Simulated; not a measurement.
# CrSm2O8, PBE: a self-consistent calculation at fixed positions

Program: an electronic-structure code (development build), plane waves with its own PAW datasets. The cell is a crystal's, with a point defect. It was generated, and needn't be a real material.

## Input

Lengths are in Å, energies in eV and positions fractional. Keys for the starting density, mixing and convergence are left out.

```yaml
crystal:
  lattice:
    - [-3.548978, 3.770899, 3.210364]
    - [3.694623, -3.562679, 3.138946]
    - [3.507465, 3.521166, -2.972717]
  atoms:
    - { symbol: Cr, position: [0.641947, 0.369604, 0.252689] }
    - { symbol: Sm, position: [0.866872, 0.118849, 0.756134] }
    - { symbol: Sm, position: [0.110738, 0.870127, 0.233259] }
    - { symbol: O, position: [0.649369, 0.209846, 0.433074] }
    - { symbol: O, position: [0.201326, 0.279977, 0.571003] }
    - { symbol: O, position: [0.284324, 0.20598, 0.086294] }
    - { symbol: O, position: [0.206371, 0.634965, 0.929065] }
    - { symbol: O, position: [0.36838, 0.790518, 0.567502] }
    - { symbol: O, position: [0.8013, 0.370352, 0.073144] }
    - { symbol: O, position: [0.727001, 0.788247, 0.931528] }
    - { symbol: O, position: [0.795099, 0.726336, 0.441045] }
kpoints:
  mp_grid: { grid: [4, 4, 4], shift: [0.5, 0.0, 0.5] }
magnetization:
  spin_polarized: false
scf:
  occupations: { method: fermi_dirac }
  lower_state_search: "off"
hamiltonian:
  pseudopotentials: { kind: paw }
  xc: pbe
basis:
  ecutwfc: 420
```

## Result

- Free energy: -24396.1030 eV per cell, -2217.8275 eV per atom (its zero depends on the PAW datasets)
- Energy extrapolated to zero smearing: -24395.5103 eV per cell
- Valence electrons: 94
- k-points at the start of the run: 32
- Spin: not polarised

Electrons near each atom are the smooth valence density's integral over a sphere (radii in Å: Cr 1.40, Sm 1.40, O 0.95). The spheres may overlap, only waves up to 11 Å⁻¹ are summed, and the values aren't ionic charges.

| Atom | Electrons |
|---|---|
| Cr 1 | 16.37 |
| Sm 2 | 13.59 |
| Sm 3 | 13.68 |
| O 4 | 5.75 |
| O 5 | 5.32 |
| O 6 | 5.61 |
| O 7 | 5.33 |
| O 8 | 5.31 |
| O 9 | 5.80 |
| O 10 | 5.39 |
| O 11 | 5.60 |

Long-wave Fourier components of the smooth valence density, as its integral over the cell times exp(-iG·r), in electrons:

| h k l | d, Å | Re | Im |
|---|---|---|---|
| 1 -1 0 | 5.153 | -1.07 | -11.1 |
| 0 0 1 | 5.083 | 1.06 | -11.7 |
| 1 0 0 | 4.942 | 7.63 | 10.4 |
| 0 1 0 | 4.868 | 5.55 | -7.40 |
| 1 0 -1 | 4.648 | 6.22 | -6.91 |
| 0 1 -1 | 4.630 | -3.39 | -6.96 |
| 1 -1 1 | 3.640 | -37.3 | -0.61 |
| 1 -1 -1 | 3.598 | 37.1 | -2.12 |
| 1 1 -1 | 3.167 | 1.36 | 9.71 |
| 1 0 1 | 2.975 | 5.73 | 4.28 |
| 2 -1 0 | 2.949 | 6.35 | 3.20 |
| 0 1 1 | 2.947 | -4.55 | 7.19 |
| 1 -2 0 | 2.902 | 5.89 | 4.43 |
| 2 -1 -1 | 2.872 | -3.07 | 8.29 |

This state isn't known to be the ground state.
